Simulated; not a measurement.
# O6Li2I2, PBE: a self-consistent calculation at fixed positions

Program: an electronic-structure code (development build), plane waves with its own PAW datasets. The cell is strained, with displaced atoms. It was generated, and needn't be a real material.

## Input

Lengths are in Å, energies in eV and positions fractional. Keys for the starting density, mixing and convergence are left out.

```yaml
crystal:
  lattice:
    - [5.459103, -0.081399, -0.081464]
    - [-2.800045, 4.680229, 0.034871]
    - [-0.076884, -0.006388, 5.338844]
  atoms:
    - { symbol: O, position: [0.345175, 0.097562, 0.918083] }
    - { symbol: O, position: [0.25131, 0.344078, 0.420993] }
    - { symbol: O, position: [0.896686, 0.246497, 0.910488] }
    - { symbol: O, position: [0.658363, 0.910854, 0.406086] }
    - { symbol: O, position: [0.751076, 0.659154, 0.919006] }
    - { symbol: O, position: [0.097863, 0.760882, 0.420415] }
    - { symbol: Li, position: [0.994975, 0.0005, 0.66809] }
    - { symbol: Li, position: [0.995072, 0.993716, 0.16763] }
    - { symbol: I, position: [0.315725, 0.648543, 0.2599] }
    - { symbol: I, position: [0.675728, 0.345997, 0.745925] }
kpoints:
  mp_grid: { grid: [4, 4, 4], shift: [0.5, 0.0, 0.5] }
magnetization:
  spin_polarized: false
scf:
  occupations: { method: fermi_dirac }
  lower_state_search: "off"
hamiltonian:
  pseudopotentials: { kind: paw }
  xc: pbe
basis:
  ecutwfc: 420
```

## Result

- Free energy: -18833.7345 eV per cell, -1883.3734 eV per atom (its zero depends on the PAW datasets)
- Energy extrapolated to zero smearing: -18833.7345 eV per cell
- Valence electrons: 76
- k-points at the start of the run: 32
- Spin: not polarised

Electrons near each atom are the smooth valence density's integral over a sphere (radii in Å: O 0.95, Li 1.40, I 1.40). The spheres may overlap, only waves up to 11 Å⁻¹ are summed, and the values aren't ionic charges.

| Atom | Electrons |
|---|---|
| O 1 | 5.71 |
| O 2 | 5.84 |
| O 3 | 5.79 |
| O 4 | 5.75 |
| O 5 | 5.77 |
| O 6 | 5.73 |
| Li 7 | 3.19 |
| Li 8 | 3.19 |
| I 9 | 16.23 |
| I 10 | 16.11 |

Long-wave Fourier components of the smooth valence density, as the integral over the cell of the density times exp(-iG·r), in electrons:

| h k l | d, Å | Re | Im |
|---|---|---|---|
| 0 0 1 | 5.337 | -1.14 | 0.05 |
| 1 -1 0 | 4.766 | -5.11 | -0.32 |
| 1 0 0 | 4.642 | -3.76 | 0.07 |
| 0 1 0 | 4.638 | -6.86 | -0.35 |
| 1 -1 -1 | 3.598 | -22.7 | -6.43 |
| 1 0 -1 | 3.549 | 23.5 | 7.14 |
| 1 -1 1 | 3.513 | 23.1 | -6.31 |
| 0 1 -1 | 3.506 | -21.3 | -5.97 |
| 0 1 1 | 3.495 | 22.3 | -6.19 |
| 1 0 1 | 3.457 | -23.0 | 6.64 |
| 2 -1 0 | 2.728 | 11.4 | 0.32 |
| 1 -2 0 | 2.725 | 11.3 | -0.51 |
| 0 0 2 | 2.668 | -7.47 | 19.1 |
| 1 1 0 | 2.656 | 11.6 | 1.35 |

This state isn't known to be the ground state.
